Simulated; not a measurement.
# Zn2CuAs2O8, r2SCAN: a self-consistent calculation at fixed positions

Program: an electronic-structure code (development build), plane waves with its own PAW datasets. The cell is disordered. It was generated, and needn't be a real material.

## Input

Lengths are in Å, energies in eV and positions fractional. Keys for the starting density, mixing and convergence are left out.

```yaml
crystal:
  lattice:
    - [5.488827, -0.467772, -0.267859]
    - [1.077937, 5.664589, 2.005882]
    - [-1.602937, 0.019349, 5.734288]
  atoms:
    - { symbol: Zn, position: [0.830195, 0.758489, 0.697443] }
    - { symbol: Zn, position: [0.118474, 0.324214, 0.161035] }
    - { symbol: Cu, position: [0.247984, 0.08169, 0.730733] }
    - { symbol: As, position: [0.270676, 0.573236, 0.558727] }
    - { symbol: As, position: [0.768221, 0.004706, 0.198462] }
    - { symbol: O, position: [0.675599, 0.680227, 0.046254] }
    - { symbol: O, position: [0.294839, 0.654145, 0.939612] }
    - { symbol: O, position: [0.3942, 0.916528, 0.333298] }
    - { symbol: O, position: [0.552788, 0.152957, 0.489032] }
    - { symbol: O, position: [0.105379, 0.79513, 0.119326] }
    - { symbol: O, position: [0.599534, 0.605686, 0.36687] }
    - { symbol: O, position: [0.827351, 0.167177, 0.802956] }
    - { symbol: O, position: [0.564109, 0.376877, 0.173402] }
kpoints:
  mp_grid: { grid: [4, 3, 4], shift: [0.0, 0.0, 0.0] }
magnetization:
  spin_polarized: false
scf:
  occupations: { method: fermi_dirac }
  lower_state_search: "off"
hamiltonian:
  pseudopotentials: { kind: paw }
  xc: r2scan
basis:
  ecutwfc: 500
```

## Result

- Free energy: -27526.6612 eV per cell, -2117.4355 eV per atom (its zero depends on the PAW datasets)
- Energy extrapolated to zero smearing: -27526.5418 eV per cell
- Valence electrons: 121
- k-points at the start of the run: 26
- Spin: not polarised

Electrons near each atom are the smooth valence density's integral over a sphere (radii in Å: Zn 1.40, Cu 1.40, As 1.40, O 0.95). The spheres may overlap, only waves up to 11 Å⁻¹ are summed, and the values aren't ionic charges.

| Atom | Electrons |
|---|---|
| Zn 1 | 10.76 |
| Zn 2 | 10.68 |
| Cu 3 | 17.87 |
| As 4 | 13.42 |
| As 5 | 13.46 |
| O 6 | 5.30 |
| O 7 | 5.32 |
| O 8 | 5.32 |
| O 9 | 5.29 |
| O 10 | 5.33 |
| O 11 | 5.28 |
| O 12 | 5.31 |
| O 13 | 5.28 |

Long-wave Fourier components of the smooth valence density, as its integral over the cell times exp(-iG·r), in electrons:

| h k l | d, Å | Re | Im |
|---|---|---|---|
| 0 1 0 | 5.777 | 10.8 | 5.76 |
| 0 0 1 | 5.364 | -1.04 | -1.40 |
| 1 0 0 | 5.147 | -3.19 | -10.1 |
| 0 1 1 | 4.745 | 0.26 | 4.28 |
| 1 0 -1 | 4.610 | -4.33 | 0.87 |
| 1 1 0 | 4.247 | -2.92 | 6.69 |
| 1 -1 -1 | 3.807 | -13.7 | -2.66 |
| 1 -1 0 | 3.535 | 11.2 | 8.14 |
| 0 1 -1 | 3.430 | 4.01 | -8.23 |
| 1 1 -1 | 3.429 | -4.98 | 0.43 |
| 1 1 1 | 3.238 | 10.5 | -10.3 |
| 1 0 1 | 3.195 | 24.6 | 13.6 |
| 0 2 1 | 2.961 | 17.6 | 6.96 |
| 0 2 0 | 2.888 | 1.55 | -21.7 |

This state isn't known to be the ground state.
